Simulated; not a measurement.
# CoKTe3, HSE06: a self-consistent calculation at fixed positions

Program: an electronic-structure code (development build), plane waves with its own PAW datasets. The cell is a known structure type with other elements put in, at an estimated volume. It was generated, and needn't be a real material.

## Input

Lengths are in Å, energies in eV and positions fractional. Keys for the starting density, mixing and convergence are left out.

```yaml
crystal:
  lattice:
    - [5.096539, 0.0, 0.0]
    - [0.0, 5.096539, 0.0]
    - [0.0, 0.0, 5.096539]
  atoms:
    - { symbol: Co, position: [0.0, 0.0, 0.0] }
    - { symbol: K, position: [0.5, 0.5, 0.5] }
    - { symbol: Te, position: [0.5, 0.0, 0.0] }
    - { symbol: Te, position: [0.0, 0.5, 0.0] }
    - { symbol: Te, position: [0.0, 0.0, 0.5] }
kpoints:
  mp_grid: { grid: [2, 2, 2], shift: [0, 0, 0] }
magnetization:
  spin_polarized: false
scf:
  occupations: { method: fermi_dirac, width: 0.0244 }
hamiltonian:
  pseudopotentials: { kind: paw }
  xc: hse06
basis:
  ecutwfc: 420
```

## Result

The hybrid ran on the mesh above. Its free energy and density were then corrected to a 4×4×4 mesh, by adding the change that a PBE run showed between the two meshes.

- Free energy: -27615.5366 eV per cell, -5523.1073 eV per atom (its zero depends on the PAW datasets)
- Valence electrons: 74
- k-points at the start of the run: 4
- Spin: not polarised

Electrons near each atom are the smooth valence density's integral over a sphere (radii in Å: Co 1.39, K 1.40, Te 1.40). The spheres may overlap, only waves up to 11 Å⁻¹ are summed, and the values aren't ionic charges.

| Atom | Electrons |
|---|---|
| Co 1 | 16.87 |
| K 2 | 7.87 |
| Te 3 | 14.08 |
| Te 4 | 14.08 |
| Te 5 | 14.08 |

Long-wave Fourier components of the smooth valence density, as its integral over the cell times exp(-iG·r), in electrons:

| h k l | d, Å | Re | Im |
|---|---|---|---|
| 0 0 1 | 5.096 | 21.0 | 0.00 |
| 0 1 0 | 5.096 | 21.0 | 0.00 |
| 1 0 0 | 5.096 | 21.0 | 0.00 |
| 0 1 1 | 3.604 | 8.65 | 0.00 |
| 0 1 -1 | 3.604 | 8.65 | 0.00 |
| 1 0 1 | 3.604 | 8.65 | 0.00 |
| 1 0 -1 | 3.604 | 8.65 | 0.00 |
| 1 1 0 | 3.604 | 8.65 | 0.00 |
| 1 -1 0 | 3.604 | 8.65 | 0.00 |
| 1 1 1 | 2.942 | -19.9 | 0.00 |
| 1 1 -1 | 2.942 | -19.9 | 0.00 |
| 1 -1 1 | 2.942 | -19.9 | 0.00 |
| 1 -1 -1 | 2.942 | -19.9 | 0.00 |
| 0 0 2 | 2.548 | 39.7 | 0.00 |

A later search on this cell and these settings reached a state 42 meV per atom lower, so the state above isn't the ground state.
